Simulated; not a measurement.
# Lu3Au3In3, PBE: a self-consistent calculation at fixed positions

Program: an electronic-structure code (development build), plane waves with its own PAW datasets. The cell is a known structure type with other elements put in, at an estimated volume. It was generated, and needn't be a real material.

## Input

Lengths are in Å, energies in eV and positions fractional. Keys for the starting density, mixing and convergence are left out.

```yaml
crystal:
  lattice:
    - [3.685144, 6.382853, 0.0]
    - [-3.685144, 6.382853, 0.0]
    - [0.0, 0.0, 4.074817]
  atoms:
    - { symbol: Lu, position: [0.585, 0.415, 0.5] }
    - { symbol: Lu, position: [0.415, 0.0, 0.5] }
    - { symbol: Lu, position: [0.0, 0.585, 0.5] }
    - { symbol: Au, position: [0.0, 0.0, 0.5] }
    - { symbol: Au, position: [0.3333, 0.3334, 0.0] }
    - { symbol: Au, position: [0.6667, 0.6666, 0.0] }
    - { symbol: In, position: [0.245, 0.755, 0.0] }
    - { symbol: In, position: [0.755, 0.0, 0.0] }
    - { symbol: In, position: [0.0, 0.245, 0.0] }
kpoints:
  mp_grid: { grid: [3, 3, 5], shift: [0.0, 0.0, 0.0] }
magnetization:
  spin_polarized: false
scf:
  occupations: { method: tetrahedron }
  lower_state_search: "off"
hamiltonian:
  pseudopotentials: { kind: paw }
  xc: pbe
basis:
  ecutwfc: 420
```

## Result

- Free energy: -100444.6093 eV per cell, -11160.5121 eV per atom (its zero depends on the PAW datasets)
- Valence electrons: 171
- k-points at the start of the run: 12
- Spin: not polarised

Electrons near each atom are the smooth valence density's integral over a sphere (radii in Å: Lu 1.40, Au 1.40, In 1.40). The spheres may overlap, only waves up to 11 Å⁻¹ are summed, and the values aren't ionic charges.

| Atom | Electrons |
|---|---|
| Lu 1 | 22.81 |
| Lu 2 | 22.81 |
| Lu 3 | 22.81 |
| Au 4 | 18.12 |
| Au 5 | 17.99 |
| Au 6 | 17.99 |
| In 7 | 11.66 |
| In 8 | 11.66 |
| In 9 | 11.66 |

Long-wave Fourier components of the smooth valence density, as its integral over the cell times exp(-iG·r), in electrons:

| h k l | d, Å | Re | Im |
|---|---|---|---|
| 0 1 0 | 6.383 | -4.31 | 0.00 |
| 1 0 0 | 6.383 | -4.29 | 0.00 |
| 1 1 0 | 6.383 | -4.29 | 0.00 |
| 0 0 1 | 4.075 | -16.8 | 0.00 |
| 1 -1 0 | 3.685 | 9.10 | -18.9 |
| 1 2 0 | 3.685 | 9.10 | -18.9 |
| 2 1 0 | 3.685 | 9.10 | 18.9 |
| 0 1 1 | 3.435 | -3.83 | 0.00 |
| 0 1 -1 | 3.435 | -3.83 | 0.00 |
| 1 0 1 | 3.435 | -3.82 | 0.00 |
| 1 0 -1 | 3.435 | -3.82 | 0.00 |
| 1 1 1 | 3.435 | -3.82 | 0.00 |
| 1 1 -1 | 3.435 | -3.82 | 0.00 |
| 0 2 0 | 3.191 | 26.8 | 0.00 |

This state isn't known to be the ground state.
